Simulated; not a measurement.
# Sb3Ti2Pd, r2SCAN: a self-consistent calculation at fixed positions

Program: an electronic-structure code (development build), plane waves with its own PAW datasets. The cell is a known structure type with other elements put in, at an estimated volume. It was generated, and needn't be a real material.

## Input

Lengths are in Å, energies in eV and positions fractional. Keys for the starting density, mixing and convergence are left out.

```yaml
crystal:
  lattice:
    - [3.897005, 0.0, 0.0]
    - [0.0, 3.897005, 0.0]
    - [0.0, 0.0, 8.585467]
  atoms:
    - { symbol: Sb, position: [0.0, 0.5, 0.3835] }
    - { symbol: Sb, position: [0.5, 0.0, 0.6165] }
    - { symbol: Ti, position: [0.0, 0.5, 0.7315] }
    - { symbol: Ti, position: [0.5, 0.0, 0.2685] }
    - { symbol: Sb, position: [0.5, 0.5, 0.0] }
    - { symbol: Pd, position: [0.0, 0.0, 0.0] }
kpoints:
  mp_grid: { grid: [5, 5, 2], shift: [0.0, 0.0, 0.5] }
magnetization:
  spin_polarized: false
scf:
  occupations: { method: fermi_dirac }
  lower_state_search: "off"
hamiltonian:
  pseudopotentials: { kind: paw }
  xc: r2scan
basis:
  ecutwfc: 500
```

## Result

- Free energy: -31494.3162 eV per cell, -5249.0527 eV per atom (its zero depends on the PAW datasets)
- Energy extrapolated to zero smearing: -31494.2290 eV per cell
- Valence electrons: 87
- k-points at the start of the run: 6
- Spin: not polarised

Electrons near each atom are the smooth valence density's integral over a sphere (radii in Å: Sb 1.40, Ti 1.40, Pd 1.40). The spheres may overlap, only waves up to 11 Å⁻¹ are summed, and the values aren't ionic charges.

| Atom | Electrons |
|---|---|
| Sb 1 | 13.17 |
| Sb 2 | 13.17 |
| Ti 3 | 10.64 |
| Ti 4 | 10.64 |
| Sb 5 | 13.22 |
| Pd 6 | 17.36 |

Long-wave Fourier components of the smooth valence density, as its integral over the cell times exp(-iG·r), in electrons:

| h k l | d, Å | Re | Im |
|---|---|---|---|
| 0 0 1 | 8.585 | 7.62 | 0.00 |
| 0 0 2 | 4.293 | 10.4 | 0.00 |
| 0 1 0 | 3.897 | 3.08 | 0.00 |
| 1 0 0 | 3.897 | 3.08 | 0.00 |
| 0 1 1 | 3.549 | 3.04 | -2.69 |
| 0 1 -1 | 3.549 | 3.04 | 2.69 |
| 1 0 1 | 3.549 | 3.04 | 2.69 |
| 1 0 -1 | 3.549 | 3.04 | -2.69 |
| 0 1 2 | 2.885 | 2.75 | -13.8 |
| 0 1 -2 | 2.885 | 2.75 | 13.8 |
| 1 0 2 | 2.885 | 2.75 | 13.8 |
| 1 0 -2 | 2.885 | 2.75 | -13.8 |
| 0 0 3 | 2.862 | 34.6 | 0.00 |
| 1 1 0 | 2.756 | -10.8 | 0.00 |

This state isn't known to be the ground state.
